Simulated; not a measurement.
# Al2P2, PBEsol: a self-consistent calculation at fixed positions

Program: an electronic-structure code (development build), plane waves with its own PAW datasets. The cell is a crystal's, with a point defect. It was generated, and needn't be a real material.

## Input

Lengths are in Å, energies in eV and positions fractional. Keys for the starting density, mixing and convergence are left out.

```yaml
crystal:
  lattice:
    - [-2.668345, 5.543903, 2.54756]
    - [2.598749, -0.048428, 2.574821]
    - [2.617453, 2.780071, -0.067131]
  atoms:
    - { symbol: Al, position: [0.988031, 0.021131, 0.968511] }
    - { symbol: P, position: [0.525573, 0.494725, 0.071894] }
    - { symbol: P, position: [0.151954, 0.349022, 0.254415] }
    - { symbol: Al, position: [0.631719, 0.941236, 0.229501] }
kpoints:
  mp_grid: { grid: [3, 6, 6], shift: [0.0, 0.0, 0.5] }
magnetization:
  spin_polarized: false
scf:
  occupations: { method: gaussian, width: 0.0351 }
  lower_state_search: "off"
hamiltonian:
  pseudopotentials: { kind: paw }
  xc: pbesol
basis:
  ecutwfc: 420
```

## Result

- Free energy: -2528.2540 eV per cell, -632.0635 eV per atom (its zero depends on the PAW datasets)
- Energy extrapolated to zero smearing: -2528.2535 eV per cell
- Valence electrons: 16
- k-points at the start of the run: 54
- Spin: not polarised

Electrons near each atom are the smooth valence density's integral over a sphere (radii in Å: Al 1.40, P 1.39). The spheres may overlap, only waves up to 11 Å⁻¹ are summed, and the values aren't ionic charges.

| Atom | Electrons |
|---|---|
| Al 1 | 2.44 |
| P 2 | 4.90 |
| P 3 | 4.66 |
| Al 4 | 2.85 |

Long-wave Fourier components of the smooth valence density, as its integral over the cell times exp(-iG·r), in electrons:

| h k l | d, Å | Re | Im |
|---|---|---|---|
| 1 0 0 | 6.156 | -0.91 | -0.92 |
| 1 0 1 | 3.350 | -2.40 | 0.90 |
| 0 1 0 | 3.166 | -1.86 | -1.57 |
| 0 1 1 | 3.148 | -2.37 | 1.46 |
| 0 0 1 | 3.127 | 2.42 | -3.35 |
| 1 -1 0 | 3.095 | 2.91 | 2.12 |
| 2 0 0 | 3.078 | 1.67 | -2.99 |
| 1 1 1 | 3.022 | 2.33 | 1.38 |
| 2 0 1 | 2.787 | -0.43 | -0.42 |
| 1 -1 -1 | 2.625 | 0.00 | 0.70 |
| 1 1 0 | 2.600 | 0.08 | -0.04 |
| 2 -1 0 | 2.486 | 0.00 | 0.80 |
| 1 0 -1 | 2.438 | -0.35 | 0.35 |
| 2 1 1 | 2.420 | 0.03 | 1.38 |

This state isn't known to be the ground state.
